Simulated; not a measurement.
# Zr4P4, r2SCAN: a self-consistent calculation at fixed positions

Program: an electronic-structure code (development build), plane waves with its own PAW datasets. The cell is strained, with displaced atoms. It was generated, and needn't be a real material. It carries a charge of +1 e.

## Input

Lengths are in Å, energies in eV and positions fractional. Keys for the starting density, mixing and convergence are left out.

```yaml
crystal:
  lattice:
    - [-2.565413, 5.314755, 2.609484]
    - [2.693599, -2.668619, 5.369637]
    - [2.541978, 2.619928, 0.051465]
  atoms:
    - { symbol: Zr, position: [0.995957, 0.975566, 0.955075] }
    - { symbol: Zr, position: [0.005099, 0.495757, 0.49731] }
    - { symbol: Zr, position: [0.492102, 0.787871, 0.735486] }
    - { symbol: Zr, position: [0.50861, 0.254345, 0.252866] }
    - { symbol: P, position: [0.2392, 0.376208, 0.808315] }
    - { symbol: P, position: [0.251993, 0.874955, 0.338484] }
    - { symbol: P, position: [0.788291, 0.109052, 0.639441] }
    - { symbol: P, position: [0.775619, 0.606581, 0.156809] }
kpoints:
  mp_grid: { grid: [3, 3, 5], shift: [0.0, 0.0, 0.0] }
magnetization:
  spin_polarized: false
scf:
  occupations: { method: fermi_dirac, width: 0.0149 }
  lower_state_search: "off"
hamiltonian:
  pseudopotentials: { kind: paw }
  xc: r2scan
total_charge: 1
basis:
  ecutwfc: 500
```

## Result

- Free energy: -19840.3318 eV per cell, -2480.0415 eV per atom (its zero depends on the PAW datasets)
- Energy extrapolated to zero smearing: -19840.3306 eV per cell
- Valence electrons: 67
- k-points at the start of the run: 23
- Spin: not polarised

Electrons near each atom are the smooth valence density's integral over a sphere (radii in Å: Zr 1.40, P 1.39). The spheres may overlap, only waves up to 11 Å⁻¹ are summed, and the values aren't ionic charges.

| Atom | Electrons |
|---|---|
| Zr 1 | 10.23 |
| Zr 2 | 10.19 |
| Zr 3 | 10.05 |
| Zr 4 | 9.95 |
| P 5 | 4.87 |
| P 6 | 5.04 |
| P 7 | 5.01 |
| P 8 | 4.90 |

Long-wave Fourier components of the smooth valence density, as the integral over the cell of the density times exp(-iG·r), in electrons:

| h k l | d, Å | Re | Im |
|---|---|---|---|
| 0 1 0 | 6.468 | 1.93 | 0.98 |
| 1 0 0 | 6.016 | 1.84 | -0.18 |
| 1 -1 0 | 4.857 | -2.84 | -0.66 |
| 1 1 0 | 4.059 | -0.94 | 1.19 |
| 1 0 1 | 3.531 | 1.50 | 2.87 |
| 0 0 1 | 3.452 | -1.65 | 1.87 |
| 0 2 0 | 3.234 | 1.50 | 5.77 |
| 1 -1 1 | 3.153 | -2.86 | -1.21 |
| 0 1 1 | 3.128 | 1.03 | 4.38 |
| 1 -2 0 | 3.087 | 15.7 | 2.40 |
| 1 1 1 | 3.048 | 16.0 | 1.17 |
| 2 0 0 | 3.008 | 16.4 | 1.20 |
| 0 1 -1 | 2.969 | 16.0 | -2.39 |
| 2 -1 0 | 2.934 | 2.53 | 0.71 |

This state isn't known to be the ground state.
